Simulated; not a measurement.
# Ba2Ti2O6, r2SCAN: a self-consistent calculation at fixed positions

Program: an electronic-structure code (development build), plane waves with its own PAW datasets. The cell matches entry 5910149 of the Crystallography Open Database, at 1.046 times its volume per atom.

## Input

Lengths are in Å, energies in eV and positions fractional. Keys for the starting density, mixing and convergence are left out.

```yaml
crystal:
  lattice:
    - [4.02981893, 0.0, 0.0]
    - [0.0, 8.05963785, 0.0]
    - [0.0, 0.0, 4.02981893]
  atoms:
    - { symbol: Ba, position: [0.0, 0.0, 0.0] }
    - { symbol: Ba, position: [0.0, 0.5, 0.0] }
    - { symbol: Ti, position: [0.5, 0.25, 0.5] }
    - { symbol: Ti, position: [0.5, 0.75, 0.5] }
    - { symbol: O, position: [0.5, 0.25, 0.0] }
    - { symbol: O, position: [0.5, 0.75, 0.0] }
    - { symbol: O, position: [0.0, 0.25, 0.5] }
    - { symbol: O, position: [0.0, 0.75, 0.5] }
    - { symbol: O, position: [0.5, 0.0, 0.5] }
    - { symbol: O, position: [0.5, 0.5, 0.5] }
kpoints:
  mp_grid: { grid: [5, 3, 5], shift: [0.0, 0.0, 0.0] }
magnetization:
  spin_polarized: false
scf:
  occupations: { method: fermi_dirac }
hamiltonian:
  pseudopotentials: { kind: paw }
  xc: r2scan
basis:
  ecutwfc: 500
```

## Result

- Free energy: -20367.5330 eV per cell, -2036.7533 eV per atom (its zero depends on the PAW datasets)
- Energy extrapolated to zero smearing: -20367.5330 eV per cell
- Valence electrons: 80
- k-points at the start of the run: 12
- Spin: not polarised

Electrons near each atom are the smooth valence density's integral over a sphere (radii in Å: Ba 1.40, Ti 1.40, O 0.95). The spheres may overlap, only waves up to 11 Å⁻¹ are summed, and the values aren't ionic charges.

| Atom | Electrons |
|---|---|
| Ba 1 | 7.43 |
| Ba 2 | 7.43 |
| Ti 3 | 11.51 |
| Ti 4 | 11.51 |
| O 5 | 5.73 |
| O 6 | 5.73 |
| O 7 | 5.73 |
| O 8 | 5.73 |
| O 9 | 5.73 |
| O 10 | 5.73 |

Long-wave Fourier components of the smooth valence density, as its integral over the cell times exp(-iG·r), in electrons:

| h k l | d, Å | Re | Im |
|---|---|---|---|
| 0 0 1 | 4.030 | -17.0 | 0.00 |
| 1 0 0 | 4.030 | -17.0 | 0.00 |
| 0 2 0 | 4.030 | -17.0 | 0.00 |
| 1 0 1 | 2.849 | 11.0 | 0.00 |
| 1 0 -1 | 2.849 | 11.0 | 0.00 |
| 0 2 1 | 2.849 | 11.0 | 0.00 |
| 0 2 -1 | 2.849 | 11.0 | 0.00 |
| 1 2 0 | 2.849 | 11.0 | 0.00 |
| 1 -2 0 | 2.849 | 11.0 | 0.00 |
| 1 2 1 | 2.327 | 14.4 | 0.00 |
| 1 2 -1 | 2.327 | 14.4 | 0.00 |
| 1 -2 1 | 2.327 | 14.4 | 0.00 |
| 1 -2 -1 | 2.327 | 14.4 | 0.00 |
| 0 0 2 | 2.015 | 30.0 | 0.00 |

This state isn't known to be the ground state.
